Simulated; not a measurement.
# La2Se2Ge2, r2SCAN with spin-orbit coupling: a self-consistent calculation at fixed positions

Program: an electronic-structure code (development build), plane waves with its own PAW datasets. The cell is a known structure type with other elements put in, at an estimated volume. It was generated, and needn't be a real material.

## Input

Lengths are in Å, energies in eV and positions fractional. Keys for the starting density, mixing and convergence are left out.

```yaml
crystal:
  lattice:
    - [4.58984, 0.0, 0.0]
    - [-2.29492, 3.974923, 0.0]
    - [0.0, 0.0, 8.394305]
  atoms:
    - { symbol: La, position: [0.0, 0.0, 0.0096] }
    - { symbol: La, position: [0.0, 0.0, 0.5096] }
    - { symbol: Se, position: [0.3333, 0.6667, 0.25] }
    - { symbol: Se, position: [0.6666, 0.3333, 0.75] }
    - { symbol: Ge, position: [0.3333, 0.6667, 0.7773] }
    - { symbol: Ge, position: [0.6666, 0.3333, 0.2773] }
kpoints:
  mp_grid: { grid: [5, 5, 2], shift: [0.0, 0.0, 0.0] }
magnetization:
  noncollinear: true
  spin_orbit: true
scf:
  occupations: { method: fermi_dirac }
hamiltonian:
  pseudopotentials: { kind: paw_fr }
  xc: r2scan
basis:
  ecutwfc: 500
```

## Result

- Free energy: -32056.7439 eV per cell, -5342.7907 eV per atom (its zero depends on the PAW datasets)
- Energy extrapolated to zero smearing: -32056.6901 eV per cell
- Valence electrons: 82
- k-points at the start of the run: 18
- Spin: spinor wavefunctions, with every site's spin moment under 0.01 μB

Electrons near each atom are the smooth valence density's integral over a sphere (radii in Å: La 1.40, Se 1.40, Ge 1.40). The spheres may overlap, only waves up to 11 Å⁻¹ are summed, and the values aren't ionic charges.

| Atom | Electrons |
|---|---|
| La 1 | 8.10 |
| La 2 | 8.10 |
| Se 3 | 15.08 |
| Se 4 | 15.08 |
| Ge 5 | 12.90 |
| Ge 6 | 12.90 |

Long-wave Fourier components of the smooth valence density, as its integral over the cell times exp(-iG·r), in electrons:

| h k l | d, Å | Re | Im |
|---|---|---|---|
| 0 0 2 | 4.197 | -34.9 | 6.11 |
| 0 1 0 | 3.975 | -12.1 | 0.00 |
| 1 0 0 | 3.975 | -12.2 | -0.01 |
| 1 -1 0 | 3.975 | -12.2 | -0.01 |
| 0 1 1 | 3.592 | 2.70 | 3.16 |
| 0 1 -1 | 3.592 | -2.70 | 3.16 |
| 1 0 1 | 3.592 | -2.70 | -3.16 |
| 1 0 -1 | 3.592 | 2.70 | -3.16 |
| 1 -1 1 | 3.592 | 2.70 | 3.16 |
| 1 -1 -1 | 3.592 | -2.70 | 3.16 |
| 0 1 2 | 2.886 | 26.8 | -4.05 |
| 0 1 -2 | 2.886 | 26.8 | 4.05 |
| 1 0 2 | 2.886 | 26.8 | -4.04 |
| 1 0 -2 | 2.886 | 26.8 | 4.06 |

This state isn't known to be the ground state.
